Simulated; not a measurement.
# Fe2Mn2O6, PBE: a self-consistent calculation at fixed positions

Program: an electronic-structure code (development build), plane waves with its own PAW datasets. The cell is a known structure type with other elements put in, at an estimated volume. It was generated, and needn't be a real material.

## Input

Lengths are in Å, energies in eV and positions fractional. Keys for the starting density, mixing and convergence are left out.

```yaml
crystal:
  lattice:
    - [2.49497578, 4.32142019, 0.0]
    - [-2.49497578, 4.32142019, 0.0]
    - [-2.49497578, 1.44047043, 4.60422188]
  atoms:
    - { symbol: Fe, position: [0.3554, 0.2892, 0.0662] }
    - { symbol: Fe, position: [0.6446, 0.7108, 0.9338] }
    - { symbol: Mn, position: [0.14638, 0.70724, 0.43914] }
    - { symbol: Mn, position: [0.85362, 0.29276, 0.56086] }
    - { symbol: O, position: [0.56221, 0.21617, 0.73506] }
    - { symbol: O, position: [0.22162, 0.82715, 0.73506] }
    - { symbol: O, position: [0.95123, 0.48656, 0.73506] }
    - { symbol: O, position: [0.43779, 0.78383, 0.26494] }
    - { symbol: O, position: [0.77838, 0.17285, 0.26494] }
    - { symbol: O, position: [0.04877, 0.51344, 0.26494] }
kpoints:
  mp_grid: { grid: [5, 5, 4], shift: [0.0, 0.0, 0.0] }
magnetization:
  spin_polarized: false
scf:
  occupations: { method: fermi_dirac }
hamiltonian:
  pseudopotentials: { kind: paw }
  xc: pbe
basis:
  ecutwfc: 420
```

## Result

- Free energy: -20159.4735 eV per cell, -2015.9473 eV per atom (its zero depends on the PAW datasets)
- Energy extrapolated to zero smearing: -20159.2084 eV per cell
- Valence electrons: 98
- k-points at the start of the run: 51
- Spin: not polarised

Electrons near each atom are the smooth valence density's integral over a sphere (radii in Å: Fe 1.40, Mn 1.40, O 0.95). The spheres may overlap, only waves up to 11 Å⁻¹ are summed, and the values aren't ionic charges.

| Atom | Electrons |
|---|---|
| Fe 1 | 15.71 |
| Fe 2 | 15.71 |
| Mn 3 | 15.76 |
| Mn 4 | 15.76 |
| O 5 | 5.66 |
| O 6 | 5.66 |
| O 7 | 5.66 |
| O 8 | 5.66 |
| O 9 | 5.66 |
| O 10 | 5.66 |

Long-wave Fourier components of the smooth valence density, as the integral over the cell of the density times exp(-iG·r), in electrons:

| h k l | d, Å | Re | Im |
|---|---|---|---|
| 0 0 1 | 4.604 | -1.34 | 0.00 |
| 0 1 1 | 4.124 | 0.58 | 0.00 |
| 1 0 0 | 4.124 | 0.58 | 0.00 |
| 1 1 0 | 4.124 | 0.58 | 0.00 |
| 0 1 0 | 3.663 | -15.2 | 0.00 |
| 1 0 -1 | 3.663 | -15.2 | 0.00 |
| 1 1 1 | 3.663 | -15.2 | 0.00 |
| 0 1 2 | 2.698 | -33.0 | 0.00 |
| 1 0 1 | 2.698 | -33.0 | 0.00 |
| 1 1 -1 | 2.698 | -33.0 | 0.00 |
| 1 2 1 | 2.495 | 27.4 | 0.00 |
| 1 -1 -1 | 2.495 | 27.4 | 0.00 |
| 2 1 0 | 2.495 | 27.4 | 0.00 |
| 1 1 2 | 2.328 | 0.22 | 0.00 |

This state isn't known to be the ground state. Spin polarisation was switched off, and a magnetic state may lie much lower.
